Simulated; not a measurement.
# Pr2Cu2, PBE: a self-consistent calculation at fixed positions

Program: an electronic-structure code (development build), plane waves with its own PAW datasets. The cell is a known structure type with other elements put in, then strained and with its atoms displaced. It was generated, and needn't be a real material.

## Input

Lengths are in Å, energies in eV and positions fractional. Keys for the starting density, mixing and convergence are left out.

```yaml
crystal:
  lattice:
    - [3.718408, -0.008734, -0.005347]
    - [1.871432, -5.26856, 0.008095]
    - [0.006314, 0.009083, -4.395019]
  atoms:
    - { symbol: Pr, position: [0.135127, 0.728611, 0.732265] }
    - { symbol: Pr, position: [0.865147, 0.262691, 0.228903] }
    - { symbol: Cu, position: [0.395614, 0.191724, 0.753643] }
    - { symbol: Cu, position: [0.596389, 0.827123, 0.226987] }
kpoints:
  mp_grid: { grid: [5, 4, 4], shift: [0.0, 0.0, 0.5] }
magnetization:
  spin_polarized: false
scf:
  occupations: { method: fermi_dirac }
  lower_state_search: "off"
hamiltonian:
  pseudopotentials: { kind: paw }
  xc: pbe
basis:
  ecutwfc: 420
```

## Result

- Free energy: -27118.7065 eV per cell, -6779.6766 eV per atom (its zero depends on the PAW datasets)
- Energy extrapolated to zero smearing: -27118.2945 eV per cell
- Valence electrons: 64
- k-points at the start of the run: 40
- Spin: not polarised

Electrons near each atom are the smooth valence density's integral over a sphere (radii in Å: Pr 1.40, Cu 1.40). The spheres may overlap, only waves up to 11 Å⁻¹ are summed, and the values aren't ionic charges.

| Atom | Electrons |
|---|---|
| Pr 1 | 10.47 |
| Pr 2 | 10.51 |
| Cu 3 | 18.63 |
| Cu 4 | 18.61 |

Long-wave Fourier components of the smooth valence density, as its integral over the cell times exp(-iG·r), in electrons:

| h k l | d, Å | Re | Im |
|---|---|---|---|
| 0 1 0 | 5.264 | 12.2 | -0.91 |
| 0 0 1 | 4.395 | 2.98 | 0.19 |
| 1 1 0 | 3.511 | -17.8 | 1.18 |
| 1 0 0 | 3.501 | -16.1 | -0.64 |
| 0 1 -1 | 3.381 | -13.7 | 1.99 |
| 0 1 1 | 3.367 | 16.1 | -1.90 |
| 1 1 1 | 2.745 | -22.7 | -1.46 |
| 1 0 1 | 2.744 | 21.7 | 2.13 |
| 1 1 -1 | 2.741 | 18.8 | -1.79 |
| 1 0 -1 | 2.733 | -25.3 | 1.52 |
| 0 2 0 | 2.632 | -26.7 | 1.65 |
| 1 2 0 | 2.558 | -4.59 | -0.60 |
| 1 -1 0 | 2.546 | -1.58 | 0.66 |
| 0 2 -1 | 2.262 | -21.0 | 3.64 |

This state isn't known to be the ground state.
